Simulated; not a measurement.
# Rh2BaB2, PBEsol +U with spin-orbit coupling: a self-consistent calculation at fixed positions

Program: an electronic-structure code (development build), plane waves with its own PAW datasets. The cell is strained, with displaced atoms. It was generated, and needn't be a real material.

## Input

Lengths are in Å, energies in eV and positions fractional. Keys for the starting density, mixing and convergence are left out.

```yaml
crystal:
  lattice:
    - [0.010114, 3.771601, 0.09291]
    - [3.827401, 0.010114, 0.05989]
    - [1.832708, 1.757367, -5.644006]
  atoms:
    - { symbol: Rh, position: [0.770839, 0.279016, 0.513178], spin: 1, spin_axis: [0.29613, 0.28396, -0.91196] }
    - { symbol: Rh, position: [0.184585, 0.750398, 0.495939], spin: 1, spin_axis: [0.29613, 0.28396, -0.91196] }
    - { symbol: Ba, position: [0.970123, 0.975564, 0.985497] }
    - { symbol: B, position: [0.328081, 0.381474, 0.358735] }
    - { symbol: B, position: [0.664032, 0.633792, 0.629687] }
kpoints:
  mp_grid: { grid: [5, 5, 3], shift: [0.5, 0.0, 0.5] }
magnetization:
  noncollinear: true
  spin_orbit: true
scf:
  occupations: { method: fermi_dirac }
hamiltonian:
  pseudopotentials: { kind: paw_fr }
  xc: pbesol
  hubbard:
    projectors: all-electron-ortho-atomic
    sites: [{ species: Rh, l: d, u: 4.07, j: 0.4 }]
basis:
  ecutwfc: 420
```

## Result

- Free energy: -18848.2601 eV per cell, -3769.6520 eV per atom (its zero depends on the PAW datasets)
- Energy extrapolated to zero smearing: -18848.2338 eV per cell
- Valence electrons: 50
- k-points at the start of the run: 75
- Spin: spinor wavefunctions, with every site's spin moment under 0.01 μB

Electrons near each atom are the smooth valence density's integral over a sphere (radii in Å: Rh 1.40, Ba 1.40, B 1.15). The spheres may overlap, only waves up to 11 Å⁻¹ are summed, and the values aren't ionic charges.

| Atom | Electrons |
|---|---|
| Rh 1 | 17.28 |
| Rh 2 | 17.19 |
| Ba 3 | 7.41 |
| B 4 | 3.20 |
| B 5 | 3.75 |

Eigenvalues of the Hubbard occupation matrices (spin and orbital together):

- Rh 1 4d: 0.78 0.78 0.81 0.81 0.83 0.83 0.87 0.87 0.91 0.91
- Rh 2 4d: 0.78 0.78 0.81 0.81 0.84 0.84 0.87 0.87 0.90 0.90

Long-wave Fourier components of the smooth valence density, as its integral over the cell times exp(-iG·r), in electrons:

| h k l | d, Å | Re | Im |
|---|---|---|---|
| 0 0 1 | 5.713 | -25.8 | 1.39 |
| 0 1 0 | 3.662 | -0.12 | 1.05 |
| 1 0 0 | 3.631 | 9.39 | 1.75 |
| 0 1 1 | 3.595 | 7.75 | 0.67 |
| 1 0 1 | 3.529 | -4.58 | 0.29 |
| 0 0 2 | 2.857 | 22.9 | -0.71 |
| 1 0 -1 | 2.745 | 0.84 | -0.50 |
| 0 1 -1 | 2.741 | 5.85 | -0.07 |
| 1 1 1 | 2.691 | -13.3 | 0.85 |
| 1 -1 0 | 2.679 | -13.7 | -4.20 |
| 0 1 2 | 2.659 | 0.34 | 1.51 |
| 1 0 2 | 2.617 | 11.2 | 1.70 |
| 1 1 0 | 2.488 | 18.3 | 1.57 |
| 1 -1 -1 | 2.438 | 17.4 | 4.35 |

This state isn't known to be the ground state.
